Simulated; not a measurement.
# Bi4Se4Ni4Cl4, a composed functional: a self-consistent calculation at fixed positions

Program: an electronic-structure code (development build), plane waves with its own PAW datasets. The cell is a known structure type with other elements put in, at an estimated volume. It was generated, and needn't be a real material.

## Input

Lengths are in Å, energies in eV and positions fractional. Keys for the starting density, mixing and convergence are left out.

```yaml
crystal:
  lattice:
    - [7.039955, 0.0, 0.0]
    - [0.0, 12.931624, 0.0]
    - [0.0, 0.0, 4.311116]
  atoms:
    - { symbol: Bi, position: [0.10824, 0.2606, 0.0] }
    - { symbol: Bi, position: [0.89176, 0.7394, 0.0] }
    - { symbol: Bi, position: [0.60824, 0.2394, 0.0] }
    - { symbol: Bi, position: [0.39176, 0.7606, 0.0] }
    - { symbol: Se, position: [0.3394, 0.1118, 0.0] }
    - { symbol: Se, position: [0.6606, 0.8882, 0.0] }
    - { symbol: Se, position: [0.8394, 0.3882, 0.0] }
    - { symbol: Se, position: [0.1606, 0.6118, 0.0] }
    - { symbol: Ni, position: [0.2445, 0.0461, 0.5] }
    - { symbol: Ni, position: [0.7555, 0.9539, 0.5] }
    - { symbol: Ni, position: [0.7445, 0.4539, 0.5] }
    - { symbol: Ni, position: [0.2555, 0.5461, 0.5] }
    - { symbol: Cl, position: [0.3545, 0.3767, 0.5] }
    - { symbol: Cl, position: [0.6455, 0.6233, 0.5] }
    - { symbol: Cl, position: [0.8545, 0.1233, 0.5] }
    - { symbol: Cl, position: [0.1455, 0.8767, 0.5] }
kpoints:
  mp_grid: { grid: [3, 2, 4], shift: [0.0, 0.5, 0.0] }
magnetization:
  spin_polarized: false
scf:
  occupations: { method: fermi_dirac }
  lower_state_search: "off"
hamiltonian:
  pseudopotentials: { kind: paw }
  xc: { exchange: r2scan, correlation: pbe }
basis:
  ecutwfc: 500
```

## Result

- Free energy: -99256.1821 eV per cell, -6203.5114 eV per atom (its zero depends on the PAW datasets)
- Energy extrapolated to zero smearing: -99255.9445 eV per cell
- Valence electrons: 224
- k-points at the start of the run: 6
- Spin: not polarised

Electrons near each atom are the smooth valence density's integral over a sphere (radii in Å: Bi 1.40, Se 1.40, Ni 1.38, Cl 1.28). The spheres may overlap, only waves up to 11 Å⁻¹ are summed, and the values aren't ionic charges.

| Atom | Electrons |
|---|---|
| Bi 1 | 12.80 |
| Bi 2 | 12.80 |
| Bi 3 | 12.80 |
| Bi 4 | 12.80 |
| Se 5 | 15.36 |
| Se 6 | 15.36 |
| Se 7 | 15.36 |
| Se 8 | 15.36 |
| Ni 9 | 17.37 |
| Ni 10 | 17.37 |
| Ni 11 | 17.37 |
| Ni 12 | 17.37 |
| Cl 13 | 6.22 |
| Cl 14 | 6.22 |
| Cl 15 | 6.22 |
| Cl 16 | 6.22 |

Long-wave Fourier components of the smooth valence density, as its integral over the cell times exp(-iG·r), in electrons:

| h k l | d, Å | Re | Im |
|---|---|---|---|
| 0 2 0 | 6.466 | 16.3 | 0.00 |
| 1 1 0 | 6.183 | -13.5 | 0.00 |
| 1 -1 0 | 6.183 | -13.5 | 0.00 |
| 1 2 0 | 4.762 | -59.3 | 0.00 |
| 1 -2 0 | 4.762 | 59.3 | 0.00 |
| 0 0 1 | 4.311 | 12.4 | 0.00 |
| 1 3 0 | 3.676 | 13.0 | 0.00 |
| 1 -3 0 | 3.676 | 13.0 | 0.00 |
| 0 2 1 | 3.587 | -78.1 | 0.00 |
| 0 2 -1 | 3.587 | -78.1 | 0.00 |
| 1 1 1 | 3.536 | -30.6 | 0.00 |
| 1 1 -1 | 3.536 | -30.6 | 0.00 |
| 1 -1 1 | 3.536 | -30.6 | 0.00 |
| 1 -1 -1 | 3.536 | -30.6 | 0.00 |

This state isn't known to be the ground state.
